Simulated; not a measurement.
# SrMnO3, a composed functional: a self-consistent calculation at fixed positions

Program: an electronic-structure code (development build), plane waves with its own PAW datasets. The cell is a known structure type with other elements put in, at an estimated volume. It was generated, and needn't be a real material.

## Input

Lengths are in Å, energies in eV and positions fractional. Keys for the starting density, mixing and convergence are left out.

```yaml
crystal:
  lattice:
    - [3.92722, 0.0, 0.0]
    - [0.0, 3.92722, 0.0]
    - [0.0, 0.0, 3.92722]
  atoms:
    - { symbol: Sr, position: [0.5, 0.5, 0.5], spin: 0.0 }
    - { symbol: Mn, position: [0.0, 0.0, 0.0], spin: 4.5 }
    - { symbol: O, position: [0.5, 0.0, 0.0], spin: 0.0 }
    - { symbol: O, position: [0.0, 0.5, 0.0], spin: 0.0 }
    - { symbol: O, position: [0.0, 0.0, 0.5], spin: 0.0 }
kpoints:
  mp_grid: { grid: [5, 5, 5], shift: [0, 0, 0] }
magnetization:
  spin_polarized: true
scf:
  occupations: { method: fermi_dirac, width: 0.0169 }
hamiltonian:
  pseudopotentials: { kind: paw }
  xc:
    exchange: pbe
    correlation: pbe
    exx: { coeff: 0.179, omega: 0.251 }
basis:
  ecutwfc: 420
```

## Result

- Free energy: -9149.3818 eV per cell, -1829.8764 eV per atom (its zero depends on the PAW datasets)
- Energy extrapolated to zero smearing: -9149.3806 eV per cell
- Valence electrons: 43
- k-points at the start of the run: 10
- Spin: collinear
- Total spin moment of the cell: about 3.2 μB

Electrons near each atom are the smooth valence density's integral over a sphere (radii in Å: Sr 1.40, Mn 1.40, O 0.95). The spheres may overlap, only waves up to 11 Å⁻¹ are summed, and the values aren't ionic charges. The spin moments are the program's own, from other spheres that don't overlap.

| Atom | Electrons | Spin moment, μB |
|---|---|---|
| Sr 1 | 8.02 | 0.00 |
| Mn 2 | 15.13 | 2.74 |
| O 3 | 5.68 | 0.05 |
| O 4 | 5.68 | 0.05 |
| O 5 | 5.68 | 0.05 |

Long-wave Fourier components of the smooth valence density, as its integral over the cell times exp(-iG·r), in electrons:

| h k l | d, Å | Re | Im |
|---|---|---|---|
| 0 0 1 | 3.927 | 10.6 | 0.00 |
| 0 1 0 | 3.927 | 10.6 | 0.00 |
| 1 0 0 | 3.927 | 10.6 | 0.00 |
| 0 1 1 | 2.777 | 9.55 | 0.00 |
| 0 1 -1 | 2.777 | 9.55 | 0.00 |
| 1 0 1 | 2.777 | 9.55 | 0.00 |
| 1 0 -1 | 2.777 | 9.55 | 0.00 |
| 1 1 0 | 2.777 | 9.55 | 0.00 |
| 1 -1 0 | 2.777 | 9.55 | 0.00 |
| 1 1 1 | 2.267 | -5.33 | 0.00 |
| 1 1 -1 | 2.267 | -5.33 | 0.00 |
| 1 -1 1 | 2.267 | -5.33 | 0.00 |
| 1 -1 -1 | 2.267 | -5.33 | 0.00 |
| 0 0 2 | 1.964 | 18.2 | 0.00 |

This state isn't known to be the ground state.
